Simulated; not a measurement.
# Au2Lu2O4, PBE0: a self-consistent calculation at fixed positions

Program: an electronic-structure code (development build), plane waves with its own PAW datasets. The cell is a known structure type with other elements put in, then strained and with its atoms displaced. It was generated, and needn't be a real material.

## Input

Lengths are in Å, energies in eV and positions fractional. Keys for the starting density, mixing and convergence are left out.

```yaml
crystal:
  lattice:
    - [1.613713, 2.797448, 0.005752]
    - [-1.706747, 2.851161, -0.00658]
    - [0.047012, -0.001822, 12.709549]
  atoms:
    - { symbol: Au, position: [0.337333, 0.343963, 0.258071] }
    - { symbol: Au, position: [0.688817, 0.703587, 0.74738] }
    - { symbol: Lu, position: [0.022074, 0.019624, 0.995455] }
    - { symbol: Lu, position: [0.016317, 0.974415, 0.494114] }
    - { symbol: O, position: [0.343772, 0.345547, 0.086117] }
    - { symbol: O, position: [0.677704, 0.702766, 0.578308] }
    - { symbol: O, position: [0.339828, 0.280833, 0.419891] }
    - { symbol: O, position: [0.621544, 0.689986, 0.906285] }
kpoints:
  mp_grid: { grid: [4, 4, 1], shift: [0, 0, 0] }
magnetization:
  spin_polarized: false
scf:
  occupations: { method: fermi_dirac }
hamiltonian:
  pseudopotentials: { kind: paw }
  xc: pbe0
basis:
  ecutwfc: 420
```

## Result

The hybrid ran on the mesh above. Its free energy and density were then corrected to a 6×6×2 mesh, by adding the change that a PBE run showed between the two meshes.

- Free energy: -58034.6214 eV per cell, -7254.3277 eV per atom (its zero depends on the PAW datasets)
- Valence electrons: 112
- k-points at the start of the run: 10
- Spin: not polarised

Electrons near each atom are the smooth valence density's integral over a sphere (radii in Å: Au 1.40, Lu 1.40, O 0.95). The spheres may overlap, only waves up to 11 Å⁻¹ are summed, and the values aren't ionic charges.

| Atom | Electrons |
|---|---|
| Au 1 | 17.78 |
| Au 2 | 17.84 |
| Lu 3 | 23.26 |
| Lu 4 | 23.52 |
| O 5 | 5.75 |
| O 6 | 5.81 |
| O 7 | 5.86 |
| O 8 | 5.81 |

Long-wave Fourier components of the smooth valence density, as its integral over the cell times exp(-iG·r), in electrons:

| h k l | d, Å | Re | Im |
|---|---|---|---|
| 0 0 1 | 12.709 | -1.65 | 0.01 |
| 0 0 2 | 6.355 | 22.2 | 4.35 |
| 0 0 3 | 4.236 | 0.84 | -0.78 |
| 0 0 4 | 3.177 | 50.2 | 2.28 |
| 0 1 0 | 2.903 | 17.6 | 2.42 |
| 0 1 -1 | 2.834 | 26.6 | -7.07 |
| 0 1 1 | 2.826 | -28.8 | -1.05 |
| 1 1 0 | 2.823 | 9.80 | -0.19 |
| 1 0 0 | 2.821 | 13.3 | -3.56 |
| 1 0 1 | 2.758 | -26.8 | 0.07 |
| 1 1 -1 | 2.756 | -21.0 | -1.38 |
| 1 1 1 | 2.756 | 26.3 | -9.57 |
| 1 0 -1 | 2.751 | 25.4 | -2.22 |
| 0 1 -2 | 2.647 | 36.2 | -3.44 |

This state isn't known to be the ground state.
